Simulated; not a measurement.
# CdW, a composed functional: a self-consistent calculation at fixed positions

Program: an electronic-structure code (development build), plane waves with its own PAW datasets. The cell is a known structure type with other elements put in, then strained and with its atoms displaced. It was generated, and needn't be a real material.

## Input

Lengths are in Å, energies in eV and positions fractional. Keys for the starting density, mixing and convergence are left out.

```yaml
crystal:
  lattice:
    - [0.062971, 2.630832, 2.455494]
    - [2.466963, 0.060662, 2.457803]
    - [2.599661, 2.765838, -0.072036]
  atoms:
    - { symbol: Cd, position: [0.553846, 0.459871, 0.48421] }
    - { symbol: W, position: [0.97268, 0.000564, 0.98003] }
kpoints:
  mp_grid: { grid: [4, 4, 4], shift: [0, 0, 0] }
magnetization:
  spin_polarized: false
scf:
  occupations: { method: fermi_dirac, width: 0.1087 }
hamiltonian:
  pseudopotentials: { kind: paw }
  xc: { exchange: pbe, correlation: pbe, exx: { coeff: 0.39, omega: 0.2 } }
basis:
  ecutwfc: 420
```

## Result

The hybrid ran on the mesh above. Its free energy and density were then corrected to a 6×6×6 mesh, by adding the change that a PBE run showed between the two meshes.

- Free energy: -18640.8819 eV per cell, -9320.4409 eV per atom (its zero depends on the PAW datasets)
- Valence electrons: 34
- k-points at the start of the run: 36
- Spin: not polarised

Electrons near each atom are the smooth valence density's integral over a sphere (radii in Å: Cd 1.40, W 1.40). The spheres may overlap, only waves up to 11 Å⁻¹ are summed, and the values aren't ionic charges.

| Atom | Electrons |
|---|---|
| Cd 1 | 19.73 |
| W 2 | 12.53 |

Long-wave Fourier components of the smooth valence density, as its integral over the cell times exp(-iG·r), in electrons:

| h k l | d, Å | Re | Im |
|---|---|---|---|
| 0 0 1 | 3.073 | -6.19 | -0.42 |
| 1 1 1 | 2.959 | -6.50 | 1.90 |
| 1 0 0 | 2.871 | -5.54 | 5.53 |
| 0 1 0 | 2.870 | -5.77 | -3.29 |
| 1 0 1 | 2.661 | 17.9 | -1.09 |
| 0 1 1 | 2.496 | 16.5 | 4.69 |
| 1 1 0 | 2.491 | 17.1 | -0.07 |
| 1 1 2 | 1.893 | 11.7 | 2.37 |
| 0 1 -1 | 1.844 | 11.4 | 0.83 |
| 2 1 1 | 1.794 | 10.3 | -1.15 |
| 1 0 -1 | 1.787 | 10.1 | -3.20 |
| 1 -1 0 | 1.756 | 9.25 | -3.76 |
| 1 2 1 | 1.740 | 10.0 | 2.79 |
| 1 0 2 | 1.638 | -4.48 | 1.94 |

This state isn't known to be the ground state.
